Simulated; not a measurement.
# Nb4Cr4, PBE: a self-consistent calculation at fixed positions

Program: an electronic-structure code (development build), plane waves with its own PAW datasets. The cell is a known structure type with other elements put in, at an estimated volume. It was generated, and needn't be a real material.

## Input

Lengths are in Å, energies in eV and positions fractional. Keys for the starting density, mixing and convergence are left out.

```yaml
crystal:
  lattice:
    - [3.9033929, 0.0, 0.0]
    - [-3.9033929, 6.76087772, 0.0]
    - [0.0, 0.0, 4.88144608]
  atoms:
    - { symbol: Nb, position: [0.3333, 0.33335, 0.25], spin: 1, spin_axis: [1.0, 0.0, 0.0] }
    - { symbol: Nb, position: [0.3333, 0.83335, 0.25], spin: 1, spin_axis: [-0.5, 0.86602, 0.0] }
    - { symbol: Nb, position: [0.6666, 0.16665, 0.75], spin: 1, spin_axis: [-0.49999, -0.86603, 0.0] }
    - { symbol: Nb, position: [0.6666, 0.66665, 0.75], spin: 1, spin_axis: [1.0, 1.0e-05, 0.0] }
    - { symbol: Cr, position: [0.0, 0.0, 0.0], spin: 3, spin_axis: [-0.50002, 0.86602, 0.0] }
    - { symbol: Cr, position: [0.0, 0.5, 0.0], spin: 3, spin_axis: [-0.49998, -0.86604, 0.0] }
    - { symbol: Cr, position: [0.0, 0.0, 0.5], spin: 3, spin_axis: [1.0, 3.0e-05, 0.0] }
    - { symbol: Cr, position: [0.0, 0.5, 0.5], spin: 3, spin_axis: [-0.50003, 0.86601, 0.0] }
kpoints:
  mp_grid: { grid: [5, 3, 4], shift: [0.0, 0.5, 0.0] }
magnetization:
  noncollinear: true
  spin_orbit: false
scf:
  occupations: { method: fermi_dirac, width: 0.0226 }
hamiltonian:
  pseudopotentials: { kind: paw }
  xc: pbe
basis:
  ecutwfc: 420
```

## Result

- Free energy: -31714.2718 eV per cell, -3964.2840 eV per atom (its zero depends on the PAW datasets)
- Energy extrapolated to zero smearing: -31714.2621 eV per cell
- Valence electrons: 108
- k-points at the start of the run: 31
- Spin: spinor wavefunctions
- Total spin moment of the cell: about (-0.2, 0.4, 0.0) μB

Electrons near each atom are the smooth valence density's integral over a sphere (radii in Å: Nb 1.40, Cr 1.40). The spheres may overlap, only waves up to 11 Å⁻¹ are summed, and the values aren't ionic charges. The spin moments are the program's own, under a smooth weight round each atom that overlaps its neighbours', so an atom can show some of a neighbour's spin and they needn't add up to the total.

| Atom | Electrons | Spin moment (x, y, z), μB |
|---|---|---|
| Nb 1 | 11.55 | 0.00, 0.00, 0.00 |
| Nb 2 | 11.55 | 0.00, 0.00, 0.00 |
| Nb 3 | 11.55 | 0.00, 0.00, 0.00 |
| Nb 4 | 11.55 | 0.00, 0.00, 0.00 |
| Cr 5 | 14.03 | -0.06, 0.09, 0.00 |
| Cr 6 | 14.03 | -0.06, 0.09, 0.00 |
| Cr 7 | 14.03 | -0.06, 0.09, 0.00 |
| Cr 8 | 14.03 | -0.06, 0.09, 0.00 |

Long-wave Fourier components of the smooth valence density, as its integral over the cell times exp(-iG·r), in electrons:

| h k l | d, Å | Re | Im |
|---|---|---|---|
| 0 2 0 | 3.380 | 25.3 | 0.00 |
| 1 0 0 | 3.380 | 25.3 | 0.00 |
| 1 -2 0 | 3.380 | 25.3 | 0.00 |
| 0 2 1 | 2.779 | 21.4 | 0.00 |
| 0 2 -1 | 2.779 | -21.4 | 0.00 |
| 1 0 1 | 2.779 | -21.4 | -0.01 |
| 1 0 -1 | 2.779 | 21.4 | 0.01 |
| 1 -2 1 | 2.779 | 21.4 | 0.01 |
| 1 -2 -1 | 2.779 | -21.4 | -0.01 |
| 0 0 2 | 2.441 | 10.9 | 0.00 |
| 0 2 2 | 1.979 | 33.3 | 0.00 |
| 0 2 -2 | 1.979 | 33.3 | 0.00 |
| 1 0 2 | 1.979 | 33.3 | 0.00 |
| 1 0 -2 | 1.979 | 33.3 | 0.00 |

This state isn't known to be the ground state.
